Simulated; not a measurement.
# SnBi, PBE: a self-consistent calculation at fixed positions

Program: an electronic-structure code (development build), plane waves with its own PAW datasets. The cell is a known structure type with other elements put in, then strained and with its atoms displaced. It was generated, and needn't be a real material.

## Input

Lengths are in Å, energies in eV and positions fractional. Keys for the starting density, mixing and convergence are left out.

```yaml
crystal:
  lattice:
    - [-0.00233, 3.170512, 3.192171]
    - [3.152782, 0.003777, 3.186064]
    - [3.132236, 3.143859, 0.024323]
  atoms:
    - { symbol: Sn, position: [0.062811, 0.941499, 0.967583] }
    - { symbol: Bi, position: [0.529759, 0.590902, 0.476998] }
kpoints:
  mp_grid: { grid: [5, 5, 5], shift: [0.5, 0.0, 0.5] }
magnetization:
  spin_polarized: false
scf:
  occupations: { method: fermi_dirac }
  lower_state_search: "off"
hamiltonian:
  pseudopotentials: { kind: paw }
  xc: pbe
basis:
  ecutwfc: 420
```

## Result

- Free energy: -18420.1202 eV per cell, -9210.0601 eV per atom (its zero depends on the PAW datasets)
- Energy extrapolated to zero smearing: -18420.0989 eV per cell
- Valence electrons: 29
- k-points at the start of the run: 63
- Spin: not polarised

Electrons near each atom are the smooth valence density's integral over a sphere (radii in Å: Sn 1.40, Bi 1.40). The spheres may overlap, only waves up to 11 Å⁻¹ are summed, and the values aren't ionic charges.

| Atom | Electrons |
|---|---|
| Sn 1 | 12.27 |
| Bi 2 | 12.93 |

Long-wave Fourier components of the smooth valence density, as its integral over the cell times exp(-iG·r), in electrons:

| h k l | d, Å | Re | Im |
|---|---|---|---|
| 1 0 0 | 3.661 | -0.62 | -1.86 |
| 1 1 1 | 3.657 | 1.53 | 7.11 |
| 0 1 0 | 3.651 | 0.83 | 8.50 |
| 0 0 1 | 3.620 | -0.14 | 0.53 |
| 1 1 0 | 3.177 | 14.6 | -5.99 |
| 1 0 1 | 3.155 | 16.6 | -1.96 |
| 0 1 1 | 3.144 | 14.6 | 1.13 |
| 2 1 1 | 2.249 | 9.65 | -5.15 |
| 1 2 1 | 2.241 | 7.16 | -1.78 |
| 1 -1 0 | 2.235 | 9.24 | -2.18 |
| 1 0 -1 | 2.228 | 9.86 | -5.06 |
| 0 1 -1 | 2.228 | 9.90 | -2.47 |
| 1 1 2 | 2.219 | 10.2 | -0.14 |
| 2 2 1 | 1.919 | 4.08 | 4.69 |

This state isn't known to be the ground state.
